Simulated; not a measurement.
# AgAlAu2Sb2, PBE: a self-consistent calculation at fixed positions

Program: an electronic-structure code (development build), plane waves with its own PAW datasets. The cell is a crystal's, with a point defect. It was generated, and needn't be a real material.

## Input

Lengths are in Å, energies in eV and positions fractional. Keys for the starting density, mixing and convergence are left out.

```yaml
crystal:
  lattice:
    - [-3.183451, 6.384613, 3.187094]
    - [3.205818, 0.00344, 3.202581]
    - [3.202339, 3.198291, 0.006919]
  atoms:
    - { symbol: Ag, position: [0.241342, 0.742364, 0.511985] }
    - { symbol: Al, position: [0.753009, 0.236366, 0.513519] }
    - { symbol: Au, position: [0.117849, 0.364388, 0.268592] }
    - { symbol: Au, position: [0.622283, 0.861965, 0.264179] }
    - { symbol: Sb, position: [0.994858, 0.9774, 0.003062] }
    - { symbol: Sb, position: [0.499421, 0.501599, 0.002264] }
kpoints:
  mp_grid: { grid: [3, 5, 5], shift: [0.0, 0.0, 0.5] }
magnetization:
  spin_polarized: false
scf:
  occupations: { method: gaussian, width: 0.1506 }
  lower_state_search: "off"
hamiltonian:
  pseudopotentials: { kind: paw }
  xc: pbe
basis:
  ecutwfc: 420
```

## Result

- Free energy: -47395.8264 eV per cell, -7899.3044 eV per atom (its zero depends on the PAW datasets)
- Energy extrapolated to zero smearing: -47395.8134 eV per cell
- Valence electrons: 90
- k-points at the start of the run: 38
- Spin: not polarised

Electrons near each atom are the smooth valence density's integral over a sphere (radii in Å: Ag 1.40, Al 1.40, Au 1.40, Sb 1.40). The spheres may overlap, only waves up to 11 Å⁻¹ are summed, and the values aren't ionic charges.

| Atom | Electrons |
|---|---|
| Ag 1 | 18.10 |
| Al 2 | 1.92 |
| Au 3 | 18.03 |
| Au 4 | 18.03 |
| Sb 5 | 13.14 |
| Sb 6 | 13.12 |

Long-wave Fourier components of the smooth valence density, as its integral over the cell times exp(-iG·r), in electrons:

| h k l | d, Å | Re | Im |
|---|---|---|---|
| 1 0 0 | 7.363 | 1.33 | -14.6 |
| 0 1 1 | 3.864 | -0.04 | -11.7 |
| 0 1 0 | 3.858 | -0.88 | 15.4 |
| 1 0 1 | 3.854 | 0.20 | 13.9 |
| 1 1 1 | 3.699 | 5.12 | 28.3 |
| 1 -1 0 | 3.693 | 6.42 | 26.3 |
| 0 0 1 | 3.688 | 2.52 | -26.4 |
| 2 0 0 | 3.682 | 7.05 | -28.0 |
| 1 -1 -1 | 3.199 | 7.73 | -0.99 |
| 1 1 0 | 3.195 | 7.67 | 0.34 |
| 2 0 1 | 3.194 | 7.73 | 1.73 |
| 2 1 1 | 2.935 | -1.34 | 13.9 |
| 2 -1 0 | 2.932 | -1.46 | 11.8 |
| 1 0 -1 | 2.928 | -2.16 | 12.6 |

This state isn't known to be the ground state.
